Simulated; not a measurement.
# Cu4Ga4S8, a composed functional +U: a self-consistent calculation at fixed positions

Program: an electronic-structure code (development build), plane waves with its own PAW datasets. The cell is a slab in vacuum. It was generated, and needn't be a real material.

## Input

Lengths are in Å, energies in eV and positions fractional. Keys for the starting density, mixing and convergence are left out.

```yaml
crystal:
  lattice:
    - [5.376039, 0.0, 0.0]
    - [2.652104, 5.958327, 0.0]
    - [0.0, 0.0, 19.884155]
  atoms:
    - { symbol: Cu, position: [0.947446, 0.223645, 0.132121] }
    - { symbol: Cu, position: [0.709912, 0.628799, 0.37375] }
    - { symbol: Cu, position: [0.196415, 0.630753, 0.067437] }
    - { symbol: Cu, position: [0.992091, 0.05828, 0.31773] }
    - { symbol: Ga, position: [0.512874, 0.026207, 0.007649] }
    - { symbol: Ga, position: [0.288421, 0.458599, 0.246272] }
    - { symbol: Ga, position: [0.585237, 0.855187, 0.201967] }
    - { symbol: Ga, position: [0.37149, 0.293081, 0.424967] }
    - { symbol: S, position: [0.155472, 0.175818, 0.231546] }
    - { symbol: S, position: [0.995152, 0.580608, 0.458142] }
    - { symbol: S, position: [0.117933, 0.313251, 0.051397] }
    - { symbol: S, position: [0.895882, 0.742773, 0.301987] }
    - { symbol: S, position: [0.756735, 0.966985, 0.102859] }
    - { symbol: S, position: [0.632647, 0.361649, 0.340158] }
    - { symbol: S, position: [0.465464, 0.58364, 0.168288] }
    - { symbol: S, position: [0.241089, 0.978649, 0.396977] }
kpoints:
  mp_grid: { grid: [4, 3, 1], shift: [0.5, 0.0, 0.0] }
magnetization:
  spin_polarized: false
scf:
  occupations: { method: fermi_dirac }
  lower_state_search: "off"
hamiltonian:
  pseudopotentials: { kind: paw }
  xc: { exchange: { slater: 0.78, pbe: 0.22 }, correlation: pbe }
  hubbard:
    projectors: all-electron-ortho-atomic
    sites: [{ species: Cu, l: d, u_eff: 3.74 }]
basis:
  ecutwfc: 420
```

## Result

- Free energy: -47878.9184 eV per cell, -2992.4324 eV per atom (its zero depends on the PAW datasets)
- Energy extrapolated to zero smearing: -47878.7966 eV per cell
- Valence electrons: 176
- k-points at the start of the run: 6
- Spin: not polarised

Electrons near each atom are the smooth valence density's integral over a sphere (radii in Å: Cu 1.40, Ga 1.40, S 1.32). The spheres may overlap, only waves up to 11 Å⁻¹ are summed, and the values aren't ionic charges.

| Atom | Electrons |
|---|---|
| Cu 1 | 18.89 |
| Cu 2 | 19.22 |
| Cu 3 | 18.33 |
| Cu 4 | 19.34 |
| Ga 5 | 11.93 |
| Ga 6 | 12.31 |
| Ga 7 | 12.06 |
| Ga 8 | 11.96 |
| S 9 | 5.43 |
| S 10 | 5.21 |
| S 11 | 5.43 |
| S 12 | 5.44 |
| S 13 | 5.31 |
| S 14 | 5.54 |
| S 15 | 5.41 |
| S 16 | 5.35 |

Eigenvalues of the Hubbard occupation matrices (for one spin):

- Cu 1 3d: 0.95 0.97 0.99 0.99 0.99
- Cu 2 3d: 0.95 0.96 0.98 0.98 0.99
- Cu 3 3d: 0.98 0.99 0.99 0.99 0.99
- Cu 4 3d: 0.95 0.96 0.97 0.98 0.99

Long-wave Fourier components of the smooth valence density, as its integral over the cell times exp(-iG·r), in electrons:

| h k l | d, Å | Re | Im |
|---|---|---|---|
| 0 0 1 | 19.884 | 12.8 | -116 |
| 0 0 2 | 9.942 | -7.54 | 3.15 |
| 0 0 3 | 6.628 | 22.5 | -39.5 |
| 0 1 0 | 5.958 | -2.53 | -6.10 |
| 0 1 1 | 5.708 | 6.66 | 0.95 |
| 0 1 -1 | 5.708 | 14.9 | -2.90 |
| 0 1 2 | 5.111 | -8.91 | -0.57 |
| 0 1 -2 | 5.111 | -1.21 | 2.24 |
| 0 0 4 | 4.971 | -19.9 | -13.9 |
| 1 0 0 | 4.912 | 10.9 | -6.90 |
| 1 1 0 | 4.889 | -7.89 | -2.18 |
| 1 0 1 | 4.768 | 3.24 | -25.6 |
| 1 0 -1 | 4.768 | 1.29 | 0.23 |
| 1 1 1 | 4.748 | -7.45 | 5.43 |

This state isn't known to be the ground state.
